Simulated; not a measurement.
# HoFe2B2, PBE: a self-consistent calculation at fixed positions

Program: an electronic-structure code (development build), plane waves with its own PAW datasets. The cell is a known structure type with other elements put in, then strained and with its atoms displaced. It was generated, and needn't be a real material.

## Input

Lengths are in Å, energies in eV and positions fractional. Keys for the starting density, mixing and convergence are left out.

```yaml
crystal:
  lattice:
    - [0.029927, 3.465902, -0.033966]
    - [3.418136, 0.029927, -0.082878]
    - [1.834641, 1.793245, -4.540202]
  atoms:
    - { symbol: Ho, position: [0.010804, 0.002876, 0.002471] }
    - { symbol: Fe, position: [0.756994, 0.25341, 0.511223] }
    - { symbol: Fe, position: [0.248005, 0.748194, 0.505164] }
    - { symbol: B, position: [0.368388, 0.372552, 0.256203] }
    - { symbol: B, position: [0.623526, 0.616385, 0.758125] }
kpoints:
  mp_grid: { grid: [6, 6, 4], shift: [0.5, 0.5, 0.0] }
magnetization:
  spin_polarized: false
scf:
  occupations: { method: fermi_dirac }
  lower_state_search: "off"
hamiltonian:
  pseudopotentials: { kind: paw }
  xc: pbe
basis:
  ecutwfc: 420
```

## Result

- Free energy: -20591.1762 eV per cell, -4118.2352 eV per atom (its zero depends on the PAW datasets)
- Energy extrapolated to zero smearing: -20590.8243 eV per cell
- Valence electrons: 59
- k-points at the start of the run: 72
- Spin: not polarised

Electrons near each atom are the smooth valence density's integral over a sphere (radii in Å: Ho 1.40, Fe 1.40, B 1.15). The spheres may overlap, only waves up to 11 Å⁻¹ are summed, and the values aren't ionic charges.

| Atom | Electrons |
|---|---|
| Ho 1 | 19.28 |
| Fe 2 | 16.69 |
| Fe 3 | 16.69 |
| B 4 | 3.10 |
| B 5 | 3.12 |

Long-wave Fourier components of the smooth valence density, as its integral over the cell times exp(-iG·r), in electrons:

| h k l | d, Å | Re | Im |
|---|---|---|---|
| 0 0 1 | 4.477 | -10.4 | 1.15 |
| 1 0 1 | 3.253 | 10.9 | -1.08 |
| 0 1 1 | 3.244 | 13.0 | -0.51 |
| 1 0 0 | 3.211 | 12.7 | -1.04 |
| 0 1 0 | 3.140 | 11.5 | -0.33 |
| 1 1 1 | 2.453 | -6.53 | 0.32 |
| 1 -1 0 | 2.412 | -6.58 | -0.37 |
| 0 1 2 | 2.304 | 11.1 | -0.49 |
| 1 0 2 | 2.283 | 13.1 | -1.29 |
| 1 0 -1 | 2.240 | 11.5 | -0.47 |
| 0 0 2 | 2.239 | 27.4 | -2.09 |
| 1 1 2 | 2.196 | 28.4 | -3.46 |
| 0 1 -1 | 2.195 | 11.3 | 0.06 |
| 1 -1 -1 | 2.142 | 27.8 | 0.38 |

This state isn't known to be the ground state.
